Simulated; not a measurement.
# EuCo2Al9, r2SCAN: a self-consistent calculation at fixed positions

Program: an electronic-structure code (development build), plane waves with its own PAW datasets. The cell matches entry 8101513 of the Crystallography Open Database, at 0.977 times its volume per atom.

## Input

Lengths are in Å, energies in eV and positions fractional. Keys for the starting density, mixing and convergence are left out.

```yaml
crystal:
  lattice:
    - [7.80333674, 0.0, 0.0]
    - [-3.90166837, 6.75788805, 0.0]
    - [0.0, 0.0, 3.86743886]
  atoms:
    - { symbol: Eu, position: [0.0, 0.0, 0.0] }
    - { symbol: Co, position: [0.3333, 0.6667, 0.0] }
    - { symbol: Co, position: [0.6666, 0.3333, 0.0] }
    - { symbol: Al, position: [0.5, 0.0, 0.0] }
    - { symbol: Al, position: [0.5, 0.5, 0.0] }
    - { symbol: Al, position: [0.0, 0.5, 0.0] }
    - { symbol: Al, position: [0.21273, 0.42546, 0.5] }
    - { symbol: Al, position: [0.78727, 0.21273, 0.5] }
    - { symbol: Al, position: [0.57454, 0.78727, 0.5] }
    - { symbol: Al, position: [0.78727, 0.57454, 0.5] }
    - { symbol: Al, position: [0.21273, 0.78727, 0.5] }
    - { symbol: Al, position: [0.42546, 0.21273, 0.5] }
kpoints:
  mp_grid: { grid: [3, 3, 5], shift: [0.0, 0.0, 0.0] }
magnetization:
  spin_polarized: false
scf:
  occupations: { method: fermi_dirac, width: 0.1451 }
hamiltonian:
  pseudopotentials: { kind: paw }
  xc: r2scan
basis:
  ecutwfc: 500
```

## Result

- Free energy: -23904.3982 eV per cell, -1992.0332 eV per atom (its zero depends on the PAW datasets)
- Energy extrapolated to zero smearing: -23904.1953 eV per cell
- Valence electrons: 78
- k-points at the start of the run: 23 (the crystal's symmetry wasn't imposed)
- Spin: not polarised

Electrons near each atom are the smooth valence density's integral over a sphere (radii in Å: Eu 1.40, Co 1.39, Al 1.40). The spheres may overlap, only waves up to 11 Å⁻¹ are summed, and the values aren't ionic charges.

| Atom | Electrons |
|---|---|
| Eu 1 | 14.65 |
| Co 2 | 17.39 |
| Co 3 | 17.39 |
| Al 4 | 2.48 |
| Al 5 | 2.48 |
| Al 6 | 2.48 |
| Al 7 | 2.24 |
| Al 8 | 2.24 |
| Al 9 | 2.24 |
| Al 10 | 2.24 |
| Al 11 | 2.24 |
| Al 12 | 2.24 |

Long-wave Fourier components of the smooth valence density, as its integral over the cell times exp(-iG·r), in electrons:

| h k l | d, Å | Re | Im |
|---|---|---|---|
| 0 1 0 | 6.758 | -5.35 | 0.00 |
| 1 0 0 | 6.758 | -5.36 | -0.01 |
| 1 -1 0 | 6.758 | -5.36 | -0.01 |
| 1 1 0 | 3.902 | 38.4 | 0.01 |
| 1 -2 0 | 3.902 | 38.4 | 0.01 |
| 2 -1 0 | 3.902 | 38.4 | 0.02 |
| 0 0 1 | 3.867 | 36.5 | 0.00 |
| 0 2 0 | 3.379 | -2.37 | 0.00 |
| 2 0 0 | 3.379 | -2.36 | -0.01 |
| 2 -2 0 | 3.379 | -2.36 | -0.01 |
| 0 1 1 | 3.357 | -3.13 | 0.00 |
| 0 1 -1 | 3.357 | -3.13 | 0.00 |
| 1 0 1 | 3.357 | -3.13 | 0.00 |
| 1 0 -1 | 3.357 | -3.13 | 0.00 |

This state isn't known to be the ground state.
